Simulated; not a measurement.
# Si2Zr4, a composed functional: a self-consistent calculation at fixed positions

Program: an electronic-structure code (development build), plane waves with its own PAW datasets. The cell matches entry 1540891 of the Crystallography Open Database, at 1.004 times its volume per atom.

## Input

Lengths are in Å, energies in eV and positions fractional. Keys for the starting density, mixing and convergence are left out.

```yaml
crystal:
  lattice:
    - [0.0, 0.0, 5.379471]
    - [3.295076, -3.295076, 2.689736]
    - [3.295076, 3.295076, -2.689736]
  atoms:
    - { symbol: Si, position: [0.25, 0.0, 0.0] }
    - { symbol: Si, position: [0.75, 0.0, 0.0] }
    - { symbol: Zr, position: [0.667, 0.5, 0.834] }
    - { symbol: Zr, position: [0.167, 0.166, 0.5] }
    - { symbol: Zr, position: [0.333, 0.5, 0.166] }
    - { symbol: Zr, position: [0.833, 0.834, 0.5] }
kpoints:
  mp_grid: { grid: [4, 4, 4], shift: [0.0, 0.5, 0.5] }
magnetization:
  spin_polarized: false
scf:
  occupations: { method: fermi_dirac, width: 0.0171 }
  lower_state_search: "off"
hamiltonian:
  pseudopotentials: { kind: paw }
  xc: { exchange: r2scan, correlation: pbesol }
basis:
  ecutwfc: 500
```

## Result

- Free energy: -18095.1057 eV per cell, -3015.8510 eV per atom (its zero depends on the PAW datasets)
- Energy extrapolated to zero smearing: -18095.1012 eV per cell
- Valence electrons: 56
- k-points at the start of the run: 11
- Spin: not polarised

Electrons near each atom are the smooth valence density's integral over a sphere (radii in Å: Si 1.40, Zr 1.40). The spheres may overlap, only waves up to 11 Å⁻¹ are summed, and the values aren't ionic charges.

| Atom | Electrons |
|---|---|
| Si 1 | 3.71 |
| Si 2 | 3.71 |
| Zr 3 | 10.02 |
| Zr 4 | 10.02 |
| Zr 5 | 10.02 |
| Zr 6 | 10.02 |

Long-wave Fourier components of the smooth valence density, as its integral over the cell times exp(-iG·r), in electrons:

| h k l | d, Å | Re | Im |
|---|---|---|---|
| 0 0 1 | 4.660 | -3.85 | 0.00 |
| 0 1 0 | 4.660 | -3.85 | 0.00 |
| 0 1 1 | 3.295 | -10.3 | 0.00 |
| 0 1 -1 | 3.295 | -10.3 | 0.00 |
| 2 1 -1 | 2.690 | 18.7 | 0.00 |
| 1 0 1 | 2.585 | -14.4 | 0.00 |
| 1 0 -2 | 2.585 | 14.4 | 0.00 |
| 1 2 0 | 2.585 | -14.4 | 0.00 |
| 1 2 -1 | 2.585 | 14.4 | 0.00 |
| 1 -1 0 | 2.585 | 14.4 | 0.00 |
| 1 -1 -1 | 2.585 | -14.4 | 0.00 |
| 1 1 1 | 2.585 | 14.4 | 0.00 |
| 1 1 -2 | 2.585 | -14.4 | 0.00 |
| 0 0 2 | 2.330 | 4.77 | 0.00 |

This state isn't known to be the ground state.
